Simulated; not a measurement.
# P8Cu4, r2SCAN: a self-consistent calculation at fixed positions

Program: an electronic-structure code (development build), plane waves with its own PAW datasets. The cell is a slab in vacuum. It was generated, and needn't be a real material.

## Input

Lengths are in Å, energies in eV and positions fractional. Keys for the starting density, mixing and convergence are left out.

```yaml
crystal:
  lattice:
    - [4.923234, 0.0, 0.0]
    - [-0.020518, -5.816721, 0.0]
    - [0.0, 0.0, 17.39873]
  atoms:
    - { symbol: P, position: [0.097041, 0.082517, 0.223323] }
    - { symbol: P, position: [0.572863, 0.082717, 0.355997] }
    - { symbol: P, position: [0.856052, 0.351371, 0.173759] }
    - { symbol: P, position: [0.368422, 0.368379, 0.029778] }
    - { symbol: Cu, position: [0.524915, 0.913754, 0.172686] }
    - { symbol: Cu, position: [0.988107, 0.798462, 0.03502] }
    - { symbol: Cu, position: [0.530802, 0.570867, 0.229827] }
    - { symbol: Cu, position: [0.980386, 0.643893, 0.35987] }
    - { symbol: P, position: [0.823616, 0.873354, 0.27215] }
    - { symbol: P, position: [0.284446, 0.256291, 0.311116] }
    - { symbol: P, position: [0.2506, 0.610173, 0.120017] }
    - { symbol: P, position: [0.710461, 0.134873, 0.075381] }
kpoints:
  mp_grid: { grid: [4, 3, 1], shift: [0.0, 0.5, 0.0] }
magnetization:
  spin_polarized: false
scf:
  occupations: { method: cold, width: 0.0293 }
  lower_state_search: "off"
hamiltonian:
  pseudopotentials: { kind: paw }
  xc: r2scan
basis:
  ecutwfc: 500
```

## Result

- Free energy: -32592.4941 eV per cell, -2716.0412 eV per atom (its zero depends on the PAW datasets)
- Energy extrapolated to zero smearing: -32592.4943 eV per cell
- Valence electrons: 116
- k-points at the start of the run: 7
- Spin: not polarised

Electrons near each atom are the smooth valence density's integral over a sphere (radii in Å: P 1.39, Cu 1.40). The spheres may overlap, only waves up to 11 Å⁻¹ are summed, and the values aren't ionic charges.

| Atom | Electrons |
|---|---|
| P 1 | 5.34 |
| P 2 | 4.84 |
| P 3 | 4.75 |
| P 4 | 4.41 |
| Cu 5 | 18.89 |
| Cu 6 | 18.25 |
| Cu 7 | 18.79 |
| Cu 8 | 18.23 |
| P 9 | 5.22 |
| P 10 | 5.13 |
| P 11 | 4.69 |
| P 12 | 4.61 |

Long-wave Fourier components of the smooth valence density, as its integral over the cell times exp(-iG·r), in electrons:

| h k l | d, Å | Re | Im |
|---|---|---|---|
| 0 0 1 | 17.399 | 27.7 | -82.5 |
| 0 0 2 | 8.699 | -23.1 | -15.6 |
| 0 1 0 | 5.817 | -2.46 | 35.8 |
| 0 0 3 | 5.800 | 9.56 | -2.39 |
| 0 1 1 | 5.517 | 34.3 | 14.3 |
| 0 1 -1 | 5.517 | -11.1 | 5.09 |
| 1 0 0 | 4.923 | -0.46 | 8.59 |
| 0 1 2 | 4.835 | 10.6 | -15.0 |
| 0 1 -2 | 4.835 | 5.02 | 14.8 |
| 1 0 1 | 4.737 | 3.99 | 12.8 |
| 1 0 -1 | 4.737 | -11.4 | -12.3 |
| 0 0 4 | 4.350 | 3.08 | -2.28 |
| 1 0 2 | 4.285 | 32.0 | 17.9 |
| 1 0 -2 | 4.285 | 29.3 | -27.7 |

This state isn't known to be the ground state.
